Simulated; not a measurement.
# Co2C2O6, PBE: a self-consistent calculation at fixed positions

Program: an electronic-structure code (development build), plane waves with its own PAW datasets. The cell is strained, with displaced atoms. It was generated, and needn't be a real material.

## Input

Lengths are in Å, energies in eV and positions fractional. Keys for the starting density, mixing and convergence are left out.

```yaml
crystal:
  lattice:
    - [4.772543, -0.195899, 0.027978]
    - [-2.555925, 4.19211, 0.05475]
    - [0.143035, -2.644516, 4.999814]
  atoms:
    - { symbol: Co, position: [0.016349, 0.011537, 0.993897] }
    - { symbol: Co, position: [0.477856, 0.990153, 0.474686] }
    - { symbol: C, position: [0.263693, 0.491853, 0.723652] }
    - { symbol: C, position: [0.743761, 0.478769, 0.246209] }
    - { symbol: O, position: [0.525859, 0.473447, 0.744208] }
    - { symbol: O, position: [0.273326, 0.781726, 0.76934] }
    - { symbol: O, position: [0.983553, 0.237029, 0.743054] }
    - { symbol: O, position: [0.447811, 0.504821, 0.241213] }
    - { symbol: O, position: [0.746101, 0.230174, 0.247053] }
    - { symbol: O, position: [0.998401, 0.726793, 0.233098] }
kpoints:
  mp_grid: { grid: [5, 5, 4], shift: [0.5, 0.0, 0.5] }
magnetization:
  spin_polarized: false
scf:
  occupations: { method: fermi_dirac }
  lower_state_search: "off"
hamiltonian:
  pseudopotentials: { kind: paw }
  xc: pbe
basis:
  ecutwfc: 420
```

## Result

- Free energy: -14151.2184 eV per cell, -1415.1218 eV per atom (its zero depends on the PAW datasets)
- Energy extrapolated to zero smearing: -14151.0662 eV per cell
- Valence electrons: 78
- k-points at the start of the run: 50
- Spin: not polarised

Electrons near each atom are the smooth valence density's integral over a sphere (radii in Å: Co 1.39, C 1.06, O 0.95). The spheres may overlap, only waves up to 11 Å⁻¹ are summed, and the values aren't ionic charges.

| Atom | Electrons |
|---|---|
| Co 1 | 16.26 |
| Co 2 | 16.39 |
| C 3 | 5.79 |
| C 4 | 6.10 |
| O 5 | 5.87 |
| O 6 | 5.88 |
| O 7 | 5.94 |
| O 8 | 5.70 |
| O 9 | 6.02 |
| O 10 | 6.11 |

Long-wave Fourier components of the smooth valence density, as the integral over the cell of the density times exp(-iG·r), in electrons:

| h k l | d, Å | Re | Im |
|---|---|---|---|
| 0 0 1 | 5.043 | 0.96 | -1.81 |
| 1 -1 0 | 4.114 | -1.20 | -1.09 |
| 0 1 -1 | 3.907 | -0.60 | -0.49 |
| 1 0 0 | 3.869 | -0.82 | -3.53 |
| 1 -1 1 | 3.709 | 15.7 | 3.41 |
| 0 1 0 | 3.645 | 13.8 | -1.35 |
| 1 0 -1 | 3.476 | 15.4 | -1.47 |
| 1 -1 -1 | 2.839 | 32.3 | -3.66 |
| 1 0 1 | 2.779 | 33.1 | 1.78 |
| 0 1 -2 | 2.728 | 34.5 | -5.32 |
| 0 0 2 | 2.522 | -4.13 | 2.76 |
| 0 1 1 | 2.472 | 1.14 | -0.65 |
| 1 -1 2 | 2.462 | 1.86 | -5.47 |
| 1 -2 1 | 2.451 | 15.0 | 2.76 |

This state isn't known to be the ground state. Spin polarisation was switched off, and a magnetic state may lie much lower.
